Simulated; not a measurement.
# V2Mg2O8Li2, a composed functional: a self-consistent calculation at fixed positions

Program: an electronic-structure code (development build), plane waves with its own PAW datasets. The cell is disordered. It was generated, and needn't be a real material.

## Input

Lengths are in Å, energies in eV and positions fractional. Keys for the starting density, mixing and convergence are left out.

```yaml
crystal:
  lattice:
    - [5.123376, 0.193245, -0.466722]
    - [-0.662955, 5.091582, -0.926015]
    - [-0.660602, 0.062022, 5.894479]
  atoms:
    - { symbol: V, position: [0.579256, 0.340993, 0.66648] }
    - { symbol: V, position: [0.728958, 0.854422, 0.734975] }
    - { symbol: Mg, position: [0.098546, 0.951159, 0.145596] }
    - { symbol: Mg, position: [0.567359, 0.15603, 0.077059] }
    - { symbol: O, position: [0.375474, 0.752499, 0.956555] }
    - { symbol: O, position: [0.233022, 0.674716, 0.395541] }
    - { symbol: O, position: [0.265001, 0.618922, 0.670199] }
    - { symbol: O, position: [0.086701, 0.864074, 0.581968] }
    - { symbol: O, position: [0.352586, 0.979898, 0.489208] }
    - { symbol: O, position: [0.801382, 0.603531, 0.076241] }
    - { symbol: O, position: [0.022592, 0.446262, 0.756204] }
    - { symbol: O, position: [0.682985, 0.001622, 0.39591] }
    - { symbol: Li, position: [0.192149, 0.436486, 0.086921] }
    - { symbol: Li, position: [0.967479, 0.348715, 0.404855] }
kpoints:
  mp_grid: { grid: [4, 4, 3], shift: [0.0, 0.0, 0.0] }
magnetization:
  spin_polarized: false
scf:
  occupations: { method: fermi_dirac, width: 0.0263 }
  lower_state_search: "off"
hamiltonian:
  pseudopotentials: { kind: paw }
  xc:
    exchange: { pbe: { weight: 1.0, kappa: 0.875, mu: 0.204 } }
    correlation: lda
basis:
  ecutwfc: 420
```

## Result

- Free energy: -14719.7397 eV per cell, -1051.4100 eV per atom (its zero depends on the PAW datasets)
- Energy extrapolated to zero smearing: -14719.7228 eV per cell
- Valence electrons: 100
- k-points at the start of the run: 26
- Spin: not polarised

Electrons near each atom are the smooth valence density's integral over a sphere (radii in Å: V 1.40, Mg 1.40, O 0.95, Li 1.40). The spheres may overlap, only waves up to 11 Å⁻¹ are summed, and the values aren't ionic charges.

| Atom | Electrons |
|---|---|
| V 1 | 11.95 |
| V 2 | 11.88 |
| Mg 3 | 9.19 |
| Mg 4 | 9.13 |
| O 5 | 5.56 |
| O 6 | 5.64 |
| O 7 | 5.55 |
| O 8 | 5.56 |
| O 9 | 5.60 |
| O 10 | 5.49 |
| O 11 | 5.54 |
| O 12 | 5.53 |
| Li 13 | 3.29 |
| Li 14 | 3.09 |

Long-wave Fourier components of the smooth valence density, as its integral over the cell times exp(-iG·r), in electrons:

| h k l | d, Å | Re | Im |
|---|---|---|---|
| 0 0 1 | 5.726 | -4.37 | 11.9 |
| 0 1 0 | 5.127 | 8.56 | 12.2 |
| 1 0 0 | 5.014 | -5.95 | 0.71 |
| 1 0 -1 | 4.252 | 7.81 | 10.6 |
| 0 1 -1 | 4.192 | 1.20 | 9.87 |
| 1 -1 0 | 3.795 | -14.5 | -6.57 |
| 0 1 1 | 3.532 | -4.92 | -12.3 |
| 1 0 1 | 3.425 | -7.32 | -1.22 |
| 1 1 0 | 3.406 | 5.93 | 13.8 |
| 1 1 -1 | 3.332 | -0.15 | -2.17 |
| 1 -1 -1 | 3.217 | 9.77 | -5.68 |
| 1 -1 1 | 3.112 | -1.83 | 0.45 |
| 0 0 2 | 2.863 | -0.07 | -20.1 |
| 1 0 -2 | 2.754 | -7.88 | -9.65 |

This state isn't known to be the ground state.
